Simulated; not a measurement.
# MgK2H4, PBE: a self-consistent calculation at fixed positions

Program: an electronic-structure code (development build), plane waves with its own PAW datasets. The cell matches entry 1525678 of the Crystallography Open Database, at 0.993 times its volume per atom.

## Input

Lengths are in Å, energies in eV and positions fractional. Keys for the starting density, mixing and convergence are left out.

```yaml
crystal:
  lattice:
    - [0.0, 4.026536, 0.0]
    - [4.026536, 0.0, 0.0]
    - [2.013268, 2.013268, -6.779945]
  atoms:
    - { symbol: Mg, position: [0.0, 0.0, 0.0], spin: 0.1429 }
    - { symbol: K, position: [0.3513, 0.3513, 0.2974], spin: 0.1429 }
    - { symbol: K, position: [0.6487, 0.6487, 0.7026], spin: 0.1429 }
    - { symbol: H, position: [0.1472, 0.1472, 0.7056], spin: 0.1429 }
    - { symbol: H, position: [0.8528, 0.8528, 0.2944], spin: 0.1429 }
    - { symbol: H, position: [0.5, 0.0, 0.0], spin: 0.1429 }
    - { symbol: H, position: [0.0, 0.5, 0.0], spin: 0.1429 }
kpoints:
  mp_grid: { grid: [5, 5, 3], shift: [0.5, 0.5, 0.5] }
magnetization:
  spin_polarized: true
scf:
  occupations: { method: fermi_dirac, width: 0.0246 }
hamiltonian:
  pseudopotentials: { kind: paw }
  xc: pbe
basis:
  ecutwfc: 420
total_charge: -1.0
```

## Result

- Free energy: -5058.4784 eV per cell, -722.6398 eV per atom (its zero depends on the PAW datasets)
- Energy extrapolated to zero smearing: -5058.4762 eV per cell
- Valence electrons: 33
- k-points at the start of the run: 24
- Spin: collinear
- Total spin moment of the cell: about 0.4 μB

Electrons near each atom are the smooth valence density's integral over a sphere (radii in Å: Mg 1.40, K 1.40, H 0.66). The spheres may overlap, only waves up to 11 Å⁻¹ are summed, and the values aren't ionic charges. The spin moments are the program's own, from other spheres that don't overlap.

| Atom | Electrons | Spin moment, μB |
|---|---|---|
| Mg 1 | 9.14 | 0.01 |
| K 2 | 7.92 | 0.02 |
| K 3 | 7.92 | 0.02 |
| H 4 | 0.64 | 0.01 |
| H 5 | 0.64 | 0.01 |
| H 6 | 0.67 | 0.01 |
| H 7 | 0.67 | 0.01 |

Long-wave Fourier components of the smooth valence density, as its integral over the cell times exp(-iG·r), in electrons:

| h k l | d, Å | Re | Im |
|---|---|---|---|
| 0 0 1 | 6.780 | 5.95 | 0.00 |
| 0 1 0 | 3.860 | 1.72 | 0.00 |
| 0 1 1 | 3.860 | 1.72 | 0.00 |
| 1 0 0 | 3.860 | 1.72 | 0.00 |
| 1 0 1 | 3.860 | 1.72 | 0.00 |
| 0 0 2 | 3.390 | -1.56 | 0.00 |
| 0 1 2 | 3.007 | 15.1 | 0.00 |
| 0 1 -1 | 3.007 | 15.1 | 0.00 |
| 1 0 2 | 3.007 | 15.1 | 0.00 |
| 1 0 -1 | 3.007 | 15.1 | 0.00 |
| 1 1 1 | 2.847 | 16.5 | 0.00 |
| 1 -1 0 | 2.847 | 16.5 | 0.00 |
| 1 1 0 | 2.625 | 2.29 | 0.00 |
| 1 1 2 | 2.625 | 2.29 | 0.00 |

This state isn't known to be the ground state.
